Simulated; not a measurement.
# Ba2Au2Sb2, HSE06: a self-consistent calculation at fixed positions

Program: an electronic-structure code (development build), plane waves with its own PAW datasets. The cell is strained, with displaced atoms. It was generated, and needn't be a real material.

## Input

Lengths are in Å, energies in eV and positions fractional. Keys for the starting density, mixing and convergence are left out.

```yaml
crystal:
  lattice:
    - [2.337981, 4.138596, 0.069298]
    - [-2.470237, 4.214954, 0.07333]
    - [-0.007906, 0.161489, 9.405217]
  atoms:
    - { symbol: Ba, position: [0.011279, 0.990796, 0.998503] }
    - { symbol: Ba, position: [0.991665, 0.022691, 0.501411] }
    - { symbol: Au, position: [0.317346, 0.349434, 0.245391] }
    - { symbol: Au, position: [0.666157, 0.679124, 0.744159] }
    - { symbol: Sb, position: [0.341432, 0.346862, 0.741651] }
    - { symbol: Sb, position: [0.655387, 0.672295, 0.240753] }
kpoints:
  mp_grid: { grid: [3, 3, 1], shift: [0, 0, 0] }
magnetization:
  spin_polarized: false
scf:
  occupations: { method: gaussian, width: 0.0288 }
hamiltonian:
  pseudopotentials: { kind: paw }
  xc: hse06
basis:
  ecutwfc: 420
```

## Result

The hybrid ran on the mesh above. Its free energy and density were then corrected to a 5×4×2 mesh, by adding the change that a PBE run showed between the two meshes.

- Free energy: -51196.6618 eV per cell, -8532.7770 eV per atom (its zero depends on the PAW datasets)
- Valence electrons: 88
- k-points at the start of the run: 5
- Spin: not polarised

Electrons near each atom are the smooth valence density's integral over a sphere (radii in Å: Ba 1.40, Au 1.40, Sb 1.40). The spheres may overlap, only waves up to 11 Å⁻¹ are summed, and the values aren't ionic charges.

| Atom | Electrons |
|---|---|
| Ba 1 | 7.34 |
| Ba 2 | 7.34 |
| Au 3 | 17.88 |
| Au 4 | 17.88 |
| Sb 5 | 13.19 |
| Sb 6 | 13.19 |

Long-wave Fourier components of the smooth valence density, as the integral over the cell of the density times exp(-iG·r), in electrons:

| h k l | d, Å | Re | Im |
|---|---|---|---|
| 0 0 1 | 9.401 | -0.06 | 0.16 |
| 0 0 2 | 4.700 | -42.2 | -4.65 |
| 0 1 0 | 4.223 | -15.9 | 1.60 |
| 1 1 0 | 4.173 | -14.3 | 0.51 |
| 1 0 0 | 4.109 | -15.0 | -0.92 |
| 0 1 1 | 3.879 | -5.85 | 2.39 |
| 1 1 1 | 3.864 | 4.49 | 0.25 |
| 0 1 -1 | 3.827 | 5.94 | 0.04 |
| 1 0 1 | 3.788 | -7.06 | -1.45 |
| 1 1 -1 | 3.767 | -4.44 | -0.07 |
| 1 0 -1 | 3.743 | 7.12 | 0.59 |
| 1 1 2 | 3.175 | 28.2 | 0.45 |
| 0 1 2 | 3.170 | 29.9 | -0.13 |
| 0 0 3 | 3.134 | 0.13 | 0.20 |

This state isn't known to be the ground state.
